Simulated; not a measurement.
# Ge2N2Br2, PBE: a self-consistent calculation at fixed positions

Program: an electronic-structure code (development build), plane waves with its own PAW datasets. The cell is a known structure type with other elements put in, at an estimated volume, with no exact symmetry. It was generated, and needn't be a real material.

## Input

Lengths are in Å, energies in eV and positions fractional. Keys for the starting density, mixing and convergence are left out.

```yaml
crystal:
  lattice:
    - [4.17310306, 0.25197011, -0.01380076]
    - [0.21921896, 3.51831466, 0.06041873]
    - [-0.02917446, 0.14680305, 8.7897022]
  atoms:
    - { symbol: Ge, position: [0.027984, 0.421895, 0.114785] }
    - { symbol: Ge, position: [0.466828, 0.061677, 0.9164] }
    - { symbol: "N", position: [0.023177, 0.02624, 0.940551] }
    - { symbol: "N", position: [0.479769, 0.497757, 0.015552] }
    - { symbol: Br, position: [0.086257, 0.064564, 0.328521] }
    - { symbol: Br, position: [0.496545, 0.495054, 0.688509] }
kpoints:
  mp_grid: { grid: [4, 5, 2], shift: [0.5, 0.5, 0.0] }
magnetization:
  spin_polarized: false
scf:
  occupations: { method: methfessel_paxton, width: 0.0819 }
  lower_state_search: "off"
hamiltonian:
  pseudopotentials: { kind: paw }
  xc: pbe
basis:
  ecutwfc: 420
```

## Result

- Free energy: -14921.4924 eV per cell, -2486.9154 eV per atom (its zero depends on the PAW datasets)
- Energy extrapolated to zero smearing: -14921.4927 eV per cell
- Valence electrons: 52
- k-points at the start of the run: 20
- Spin: not polarised

Electrons near each atom are the smooth valence density's integral over a sphere (radii in Å: Ge 1.40, N 1.02, Br 1.40). The spheres may overlap, only waves up to 11 Å⁻¹ are summed, and the values aren't ionic charges.

| Atom | Electrons |
|---|---|
| Ge 1 | 12.98 |
| Ge 2 | 13.56 |
| N 3 | 4.73 |
| N 4 | 4.85 |
| Br 5 | 6.12 |
| Br 6 | 6.07 |

Long-wave Fourier components of the smooth valence density, as its integral over the cell times exp(-iG·r), in electrons:

| h k l | d, Å | Re | Im |
|---|---|---|---|
| 0 0 1 | 8.786 | 25.1 | -0.41 |
| 0 0 2 | 4.393 | 8.38 | 1.17 |
| 1 0 0 | 4.149 | -0.50 | -7.67 |
| 1 0 -1 | 3.766 | 0.26 | 13.5 |
| 1 0 1 | 3.738 | -3.07 | -20.2 |
| 0 1 0 | 3.497 | -0.02 | -11.0 |
| 0 1 1 | 3.288 | -1.16 | -0.39 |
| 0 1 -1 | 3.211 | 2.94 | -13.0 |
| 1 0 -2 | 3.031 | -5.06 | 9.41 |
| 1 0 2 | 3.002 | -2.12 | -11.6 |
| 0 0 3 | 2.929 | 4.59 | 2.77 |
| 1 1 0 | 2.852 | -7.45 | -3.71 |
| 0 1 2 | 2.783 | 2.66 | 19.5 |
| 1 1 1 | 2.729 | -13.8 | 2.61 |

This state isn't known to be the ground state.
